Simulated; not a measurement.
# Co2TaGa, HSE06: a self-consistent calculation at fixed positions

Program: an electronic-structure code (development build), plane waves with its own PAW datasets. The cell is strained, with displaced atoms. It was generated, and needn't be a real material.

## Input

Lengths are in Å, energies in eV and positions fractional. Keys for the starting density, mixing and convergence are left out.

```yaml
crystal:
  lattice:
    - [0.004185, 3.023113, 3.011935]
    - [3.004366, -0.016659, 3.032779]
    - [2.975148, 3.014739, 0.01256]
  atoms:
    - { symbol: Co, position: [0.205129, 0.298365, 0.253071], spin: 3.0 }
    - { symbol: Co, position: [0.733317, 0.752335, 0.760387], spin: -3.0 }
    - { symbol: Ta, position: [0.496148, 0.44905, 0.516275] }
    - { symbol: Ga, position: [0.998644, 0.039695, 0.002363] }
kpoints:
  mp_grid: { grid: [5, 5, 5], shift: [0, 0, 0] }
magnetization:
  spin_polarized: true
scf:
  occupations: { method: fermi_dirac }
hamiltonian:
  pseudopotentials: { kind: paw }
  xc: hse06
basis:
  ecutwfc: 420
```

## Result

- Free energy: -23965.5311 eV per cell, -5991.3828 eV per atom (its zero depends on the PAW datasets)
- Energy extrapolated to zero smearing: -23965.5221 eV per cell
- Valence electrons: 60
- k-points at the start of the run: 63
- Spin: collinear
- Total spin moment of the cell: about 2.0 μB

Electrons near each atom are the smooth valence density's integral over a sphere (radii in Å: Co 1.39, Ta 1.40, Ga 1.40). The spheres may overlap, only waves up to 11 Å⁻¹ are summed, and the values aren't ionic charges. The spin moments are the program's own, from other spheres that don't overlap.

| Atom | Electrons | Spin moment, μB |
|---|---|---|
| Co 1 | 17.04 | 1.43 |
| Co 2 | 17.00 | 1.44 |
| Ta 3 | 11.32 | -0.30 |
| Ga 4 | 12.45 | -0.01 |

Long-wave Fourier components of the smooth valence density, as the integral over the cell of the density times exp(-iG·r), in electrons:

| h k l | d, Å | Re | Im |
|---|---|---|---|
| 0 1 0 | 3.502 | -1.61 | -4.28 |
| 1 1 1 | 3.476 | 3.00 | -4.35 |
| 1 0 0 | 3.469 | 4.56 | 0.37 |
| 0 0 1 | 3.456 | 2.88 | 0.60 |
| 1 0 1 | 3.027 | -9.26 | -4.41 |
| 1 1 0 | 3.016 | -10.3 | -0.80 |
| 0 1 1 | 2.987 | -9.47 | 4.10 |
| 0 1 -1 | 2.139 | 30.4 | -2.45 |
| 1 -1 0 | 2.135 | 29.2 | 7.54 |
| 1 2 1 | 2.134 | 29.2 | -4.80 |
| 2 1 1 | 2.134 | 30.5 | 2.93 |
| 1 1 2 | 2.118 | 30.7 | -2.43 |
| 1 0 -1 | 2.111 | 30.3 | 5.30 |
| 1 -1 1 | 1.830 | 7.93 | 4.00 |

This state isn't known to be the ground state.
